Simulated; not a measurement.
# WF3, r2SCAN: a self-consistent calculation at fixed positions

Program: an electronic-structure code (development build), plane waves with its own PAW datasets. The system is an isolated atom, molecule or cluster in a periodic box.

## Input

Lengths are in Å, energies in eV and positions fractional. Keys for the starting density, mixing and convergence are left out.

```yaml
crystal:
  lattice:
    - [12.352194, 0.0, 0.0]
    - [0.0, 12.352194, 0.0]
    - [0.0, 0.0, 12.352194]
  atoms:
    - { symbol: W, position: [0.5, 0.5, 0.5], spin: 1 }
    - { symbol: F, position: [0.663165781, 0.5, 0.567031246] }
    - { symbol: F, position: [0.41841711, 0.641305711, 0.567031246] }
    - { symbol: F, position: [0.41841711, 0.358694289, 0.567031246] }
kpoints:
  mp_grid: { grid: [1, 1, 1], shift: [0.0, 0.0, 0.0] }
magnetization:
  spin_polarized: true
scf:
  occupations: { method: fermi_dirac, width: 0.0133 }
hamiltonian:
  pseudopotentials: { kind: paw }
  xc: r2scan
basis:
  ecutwfc: 500
```

## Result

- Free energy: -12820.8823 eV per cell, -3205.2206 eV per atom (its zero depends on the PAW datasets)
- Energy extrapolated to zero smearing: -12820.8823 eV per cell
- Valence electrons: 35
- k-points at the start of the run: 1
- Spin: collinear
- Total spin moment of the cell: about 3.0 μB

Electrons near each atom are the smooth valence density's integral over a sphere (radii in Å: W 1.40, F 0.96). The spheres may overlap, only waves up to 11 Å⁻¹ are summed, and the values aren't ionic charges. The spin moments are the program's own, from other spheres that don't overlap.

| Atom | Electrons | Spin moment, μB |
|---|---|---|
| W 1 | 11.70 | 1.56 |
| F 2 | 6.60 | 0.01 |
| F 3 | 6.60 | 0.01 |
| F 4 | 6.60 | 0.01 |

Long-wave Fourier components of the smooth valence density, as its integral over the cell times exp(-iG·r), in electrons:

| h k l | d, Å | Re | Im |
|---|---|---|---|
| 0 0 1 | 12.352 | -32.2 | 8.83 |
| 0 1 0 | 12.352 | -28.8 | 0.00 |
| 1 0 0 | 12.352 | -28.8 | -0.91 |
| 0 1 1 | 8.734 | 26.6 | -6.54 |
| 0 1 -1 | 8.734 | 26.6 | 6.54 |
| 1 0 1 | 8.734 | 26.9 | -5.72 |
| 1 0 -1 | 8.734 | 26.2 | 7.35 |
| 1 1 0 | 8.734 | 23.5 | -1.67 |
| 1 -1 0 | 8.734 | 23.5 | -1.67 |
| 1 1 1 | 7.131 | -21.1 | 6.09 |
| 1 1 -1 | 7.131 | -22.5 | -3.09 |
| 1 -1 1 | 7.131 | -21.1 | 6.09 |
| 1 -1 -1 | 7.131 | -22.5 | -3.09 |
| 0 0 2 | 6.176 | 24.7 | -15.3 |

This state isn't known to be the ground state.
